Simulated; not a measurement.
# Yb2Sb2, PBE +U: a self-consistent calculation at fixed positions

Program: an electronic-structure code (development build), plane waves with its own PAW datasets. The cell is a known structure type with other elements put in, at an estimated volume. It was generated, and needn't be a real material.

## Input

Lengths are in Å, energies in eV and positions fractional. Keys for the starting density, mixing and convergence are left out.

```yaml
crystal:
  lattice:
    - [6.09924032, 3.04962016, 3.04962016]
    - [3.04962016, 6.09924032, 3.04962016]
    - [3.04962016, 3.04962016, 6.09924032]
  atoms:
    - { symbol: Yb, position: [0.0, 0.0, 0.0], spin: 1.0 }
    - { symbol: Yb, position: [0.5, 0.5, 0.5], spin: 1.0 }
    - { symbol: Sb, position: [0.25, 0.25, 0.25] }
    - { symbol: Sb, position: [0.75, 0.75, 0.75] }
kpoints:
  mp_grid: { grid: [5, 5, 5], shift: [0.0, 0.0, 0.0] }
magnetization:
  spin_polarized: true
scf:
  occupations: { method: gaussian, width: 0.0117 }
hamiltonian:
  pseudopotentials: { kind: paw }
  xc: pbe
  hubbard:
    projectors: all-electron-ortho-atomic
    sites: [{ species: Yb, l: f, u_eff: 5.88 }]
basis:
  ecutwfc: 420
```

## Result

- Free energy: -40560.7966 eV per cell, -10140.1991 eV per atom (its zero depends on the PAW datasets)
- Energy extrapolated to zero smearing: -40560.7963 eV per cell
- Valence electrons: 78
- k-points at the start of the run: 19
- Spin: collinear, with every site's spin moment under 0.01 μB

Electrons near each atom are the smooth valence density's integral over a sphere (radii in Å: Yb 1.40, Sb 1.40). The spheres may overlap, only waves up to 11 Å⁻¹ are summed, and the values aren't ionic charges.

| Atom | Electrons |
|---|---|
| Yb 1 | 22.16 |
| Yb 2 | 22.16 |
| Sb 3 | 13.25 |
| Sb 4 | 13.25 |

Long-wave Fourier components of the smooth valence density, as its integral over the cell times exp(-iG·r), in electrons:

| h k l | d, Å | Re | Im |
|---|---|---|---|
| 0 1 1 | 3.521 | 15.8 | 0.00 |
| 2 2 2 | 3.521 | 15.8 | 0.00 |
| 1 0 1 | 3.521 | 15.8 | 0.00 |
| 1 1 0 | 3.521 | 15.8 | 0.00 |
| 1 1 2 | 3.050 | 51.3 | 0.00 |
| 1 2 1 | 3.050 | 51.3 | 0.00 |
| 2 1 1 | 3.050 | 51.3 | 0.00 |
| 2 3 3 | 2.156 | 38.6 | 0.00 |
| 0 1 -1 | 2.156 | 38.6 | 0.00 |
| 1 0 -1 | 2.156 | 38.6 | 0.00 |
| 1 -1 0 | 2.156 | 38.6 | 0.00 |
| 3 2 3 | 2.156 | 38.6 | 0.00 |
| 3 3 2 | 2.156 | 38.6 | 0.00 |
| 0 2 0 | 1.839 | 11.3 | 0.00 |

This state isn't known to be the ground state.
